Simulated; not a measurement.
# UMn2Si2, r2SCAN: a self-consistent calculation at fixed positions

Program: an electronic-structure code (development build), plane waves with its own PAW datasets. The cell matches entry 1537720 of the Crystallography Open Database, at 1.036 times its volume per atom.

## Input

Lengths are in Å, energies in eV and positions fractional. Keys for the starting density, mixing and convergence are left out.

```yaml
crystal:
  lattice:
    - [-1.98176212, 1.98176212, 5.19801482]
    - [1.98176212, -1.98176212, 5.19801482]
    - [1.98176212, 1.98176212, -5.19801482]
  atoms:
    - { symbol: U, position: [0.0, 0.0, 0.0] }
    - { symbol: Mn, position: [0.75, 0.25, 0.5] }
    - { symbol: Mn, position: [0.25, 0.75, 0.5] }
    - { symbol: Si, position: [0.375, 0.375, 0.0] }
    - { symbol: Si, position: [0.625, 0.625, 0.0] }
kpoints:
  mp_grid: { grid: [5, 5, 6], shift: [0.0, 0.0, 0.0] }
magnetization:
  spin_polarized: false
scf:
  occupations: { method: fermi_dirac }
  lower_state_search: standard
hamiltonian:
  pseudopotentials: { kind: paw }
  xc: r2scan
basis:
  ecutwfc: 500
```

## Result

- Free energy: -23185.5021 eV per cell, -4637.1004 eV per atom (its zero depends on the PAW datasets)
- Energy extrapolated to zero smearing: -23185.3273 eV per cell
- Valence electrons: 52
- k-points at the start of the run: 48
- Spin: not polarised

Electrons near each atom are the smooth valence density's integral over a sphere (radii in Å: U 1.40, Mn 1.40, Si 1.40). The spheres may overlap, only waves up to 11 Å⁻¹ are summed, and the values aren't ionic charges.

| Atom | Electrons |
|---|---|
| U 1 | 10.74 |
| Mn 2 | 14.84 |
| Mn 3 | 14.84 |
| Si 4 | 3.78 |
| Si 5 | 3.78 |

Long-wave Fourier components of the smooth valence density, as the integral over the cell of the density times exp(-iG·r), in electrons:

| h k l | d, Å | Re | Im |
|---|---|---|---|
| 1 1 -1 | 5.198 | -16.4 | 0.00 |
| 0 1 -1 | 3.704 | 4.82 | 0.00 |
| 0 1 0 | 3.704 | 4.82 | 0.00 |
| 1 0 0 | 3.704 | 4.82 | 0.00 |
| 1 0 -1 | 3.704 | 4.82 | 0.00 |
| 0 0 1 | 2.803 | -13.5 | 0.00 |
| 1 -1 0 | 2.803 | -13.5 | 0.00 |
| 1 2 -2 | 2.609 | 5.06 | 0.00 |
| 1 2 -1 | 2.609 | 5.06 | 0.00 |
| 2 1 -1 | 2.609 | 5.06 | 0.00 |
| 2 1 -2 | 2.609 | 5.06 | 0.00 |
| 2 2 -2 | 2.599 | 21.4 | 0.00 |
| 1 1 0 | 2.467 | 21.6 | 0.00 |
| 0 2 -1 | 2.467 | 21.6 | 0.00 |

This state isn't known to be the ground state. Spin polarisation was switched off, and a magnetic state may lie much lower.
